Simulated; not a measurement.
# BSi2Ni6, a composed functional: a self-consistent calculation at fixed positions

Program: an electronic-structure code (development build), plane waves with its own PAW datasets. The cell is strained, with displaced atoms. It was generated, and needn't be a real material.

## Input

Lengths are in Å, energies in eV and positions fractional. Keys for the starting density, mixing and convergence are left out.

```yaml
crystal:
  lattice:
    - [6.07865, 0.070865, 0.04538]
    - [-2.977954, 5.314012, -0.073514]
    - [0.021519, -0.02783, 2.898645]
  atoms:
    - { symbol: B, position: [0.974941, 0.005475, 0.536983] }
    - { symbol: Si, position: [0.346665, 0.686507, 0.027538] }
    - { symbol: Si, position: [0.643791, 0.313036, 0.999391] }
    - { symbol: Ni, position: [0.590122, 0.961184, 0.465572] }
    - { symbol: Ni, position: [0.40139, 0.384592, 0.542228] }
    - { symbol: Ni, position: [0.017273, 0.61724, 0.437221] }
    - { symbol: Ni, position: [0.244855, 0.995553, 0.979759] }
    - { symbol: Ni, position: [0.729593, 0.756939, 0.971429] }
    - { symbol: Ni, position: [0.027208, 0.257522, 0.948232] }
kpoints:
  mp_grid: { grid: [4, 4, 6], shift: [0.0, 0.5, 0.5] }
magnetization:
  spin_polarized: false
scf:
  occupations: { method: cold, width: 0.2432 }
  lower_state_search: "off"
hamiltonian:
  pseudopotentials: { kind: paw }
  xc:
    exchange: { pbe: { weight: 1.0, kappa: 0.535, mu: 0.2027 } }
    correlation: pbe
basis:
  ecutwfc: 420
```

## Result

- Free energy: -36392.6694 eV per cell, -4043.6299 eV per atom (its zero depends on the PAW datasets)
- Energy extrapolated to zero smearing: -36392.6916 eV per cell
- Valence electrons: 119
- k-points at the start of the run: 48
- Spin: not polarised

Electrons near each atom are the smooth valence density's integral over a sphere (radii in Å: B 1.15, Si 1.40, Ni 1.38). The spheres may overlap, only waves up to 11 Å⁻¹ are summed, and the values aren't ionic charges.

| Atom | Electrons |
|---|---|
| B 1 | 3.10 |
| Si 2 | 4.54 |
| Si 3 | 3.87 |
| Ni 4 | 18.37 |
| Ni 5 | 18.16 |
| Ni 6 | 17.94 |
| Ni 7 | 18.22 |
| Ni 8 | 18.29 |
| Ni 9 | 18.21 |

Long-wave Fourier components of the smooth valence density, as its integral over the cell times exp(-iG·r), in electrons:

| h k l | d, Å | Re | Im |
|---|---|---|---|
| 0 1 0 | 5.348 | 8.06 | 4.49 |
| 1 0 0 | 5.337 | 2.78 | -5.16 |
| 1 -1 0 | 5.231 | 9.48 | 3.54 |
| 1 1 0 | 3.107 | -31.5 | -0.08 |
| 1 -2 0 | 3.044 | -20.7 | 9.88 |
| 2 -1 0 | 3.038 | -31.5 | -0.59 |
| 0 0 1 | 2.898 | 1.47 | 4.00 |
| 0 2 0 | 2.674 | 1.40 | 8.98 |
| 2 0 0 | 2.669 | 9.75 | -10.3 |
| 2 -2 0 | 2.616 | 2.99 | 4.33 |
| 0 1 -1 | 2.569 | 8.71 | -2.13 |
| 1 -1 1 | 2.560 | 14.6 | 12.6 |
| 1 0 1 | 2.551 | 20.1 | -1.87 |
| 1 0 -1 | 2.543 | 14.7 | 0.47 |

This state isn't known to be the ground state.
